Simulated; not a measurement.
# PrZn2Mg, PBE: a self-consistent calculation at fixed positions

Program: an electronic-structure code (development build), plane waves with its own PAW datasets. The cell is a known structure type with other elements put in, at an estimated volume. It was generated, and needn't be a real material.

## Input

Lengths are in Å, energies in eV and positions fractional. Keys for the starting density, mixing and convergence are left out.

```yaml
crystal:
  lattice:
    - [0.0, 3.552579, 3.552579]
    - [3.552579, 0.0, 3.552579]
    - [3.552579, 3.552579, 0.0]
  atoms:
    - { symbol: Pr, position: [0.0, 0.0, 0.0] }
    - { symbol: Zn, position: [0.25, 0.25, 0.25] }
    - { symbol: Zn, position: [0.75, 0.75, 0.75] }
    - { symbol: Mg, position: [0.5, 0.5, 0.5] }
kpoints:
  mp_grid: { grid: [5, 5, 5], shift: [0.0, 0.0, 0.0] }
magnetization:
  spin_polarized: false
scf:
  occupations: { method: fermi_dirac }
  lower_state_search: "off"
hamiltonian:
  pseudopotentials: { kind: paw }
  xc: pbe
basis:
  ecutwfc: 420
```

## Result

- Free energy: -15497.1321 eV per cell, -3874.2830 eV per atom (its zero depends on the PAW datasets)
- Energy extrapolated to zero smearing: -15496.9068 eV per cell
- Valence electrons: 47
- k-points at the start of the run: 10
- Spin: not polarised

Electrons near each atom are the smooth valence density's integral over a sphere (radii in Å: Pr 1.40, Zn 1.40, Mg 1.40). The spheres may overlap, only waves up to 11 Å⁻¹ are summed, and the values aren't ionic charges.

| Atom | Electrons |
|---|---|
| Pr 1 | 10.50 |
| Zn 2 | 11.19 |
| Zn 3 | 11.19 |
| Mg 4 | 8.91 |

Long-wave Fourier components of the smooth valence density, as its integral over the cell times exp(-iG·r), in electrons:

| h k l | d, Å | Re | Im |
|---|---|---|---|
| 0 0 1 | 4.102 | -0.10 | 0.00 |
| 0 1 0 | 4.102 | -0.10 | 0.00 |
| 1 0 0 | 4.102 | -0.10 | 0.00 |
| 1 1 1 | 4.102 | -0.10 | 0.00 |
| 0 1 1 | 3.553 | -3.92 | 0.00 |
| 1 0 1 | 3.553 | -3.92 | 0.00 |
| 1 1 0 | 3.553 | -3.92 | 0.00 |
| 0 1 -1 | 2.512 | 25.7 | 0.00 |
| 1 0 -1 | 2.512 | 25.7 | 0.00 |
| 1 1 2 | 2.512 | 25.7 | 0.00 |
| 1 2 1 | 2.512 | 25.7 | 0.00 |
| 1 -1 0 | 2.512 | 25.7 | 0.00 |
| 2 1 1 | 2.512 | 25.7 | 0.00 |
| 0 1 2 | 2.142 | -3.00 | 0.00 |

This state isn't known to be the ground state.
